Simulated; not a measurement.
# FeOs, a composed functional: a self-consistent calculation at fixed positions

Program: an electronic-structure code (development build), plane waves with its own PAW datasets. The cell is a known structure type with other elements put in, then strained and with its atoms displaced. It was generated, and needn't be a real material.

## Input

Lengths are in Å, energies in eV and positions fractional. Keys for the starting density, mixing and convergence are left out.

```yaml
crystal:
  lattice:
    - [0.043398, 2.418766, 2.41647]
    - [2.439492, -0.050388, 2.510256]
    - [2.430909, 2.50397, -0.041806]
  atoms:
    - { symbol: Fe, position: [0.946017, 0.020722, 0.018362] }
    - { symbol: Os, position: [0.503366, 0.360592, 0.599344] }
kpoints:
  mp_grid: { grid: [6, 6, 6], shift: [0.0, 0.0, 0.5] }
magnetization:
  spin_polarized: false
scf:
  occupations: { method: cold, width: 0.0172 }
  lower_state_search: "off"
hamiltonian:
  pseudopotentials: { kind: paw }
  xc: { exchange: { b88: 0.62, rpbe: 0.38 }, correlation: lyp }
basis:
  ecutwfc: 420
```

## Result

- Free energy: -15884.8626 eV per cell, -7942.4313 eV per atom (its zero depends on the PAW datasets)
- Energy extrapolated to zero smearing: -15884.8625 eV per cell
- Valence electrons: 32
- k-points at the start of the run: 108
- Spin: not polarised

Electrons near each atom are the smooth valence density's integral over a sphere (radii in Å: Fe 1.40, Os 1.40). The spheres may overlap, only waves up to 11 Å⁻¹ are summed, and the values aren't ionic charges.

| Atom | Electrons |
|---|---|
| Fe 1 | 16.64 |
| Os 2 | 15.08 |

Long-wave Fourier components of the smooth valence density, as its integral over the cell times exp(-iG·r), in electrons:

| h k l | d, Å | Re | Im |
|---|---|---|---|
| 0 1 0 | 2.898 | 5.60 | -8.28 |
| 0 0 1 | 2.884 | 4.10 | 3.85 |
| 1 1 1 | 2.823 | 2.74 | -0.92 |
| 1 0 0 | 2.756 | 2.00 | 3.84 |
| 1 0 1 | 2.484 | 15.6 | -2.08 |
| 1 1 0 | 2.481 | 14.6 | 7.52 |
| 0 1 1 | 2.413 | 16.3 | -0.69 |
| 0 1 -1 | 1.805 | 7.77 | 3.98 |
| 1 2 1 | 1.749 | 8.94 | 3.17 |
| 1 1 2 | 1.744 | 10.8 | -1.63 |
| 1 -1 0 | 1.718 | 8.59 | 0.33 |
| 1 0 -1 | 1.711 | 9.38 | 5.19 |
| 2 1 1 | 1.709 | 10.0 | 3.74 |
| 1 2 0 | 1.522 | 6.47 | -2.24 |

This state isn't known to be the ground state.
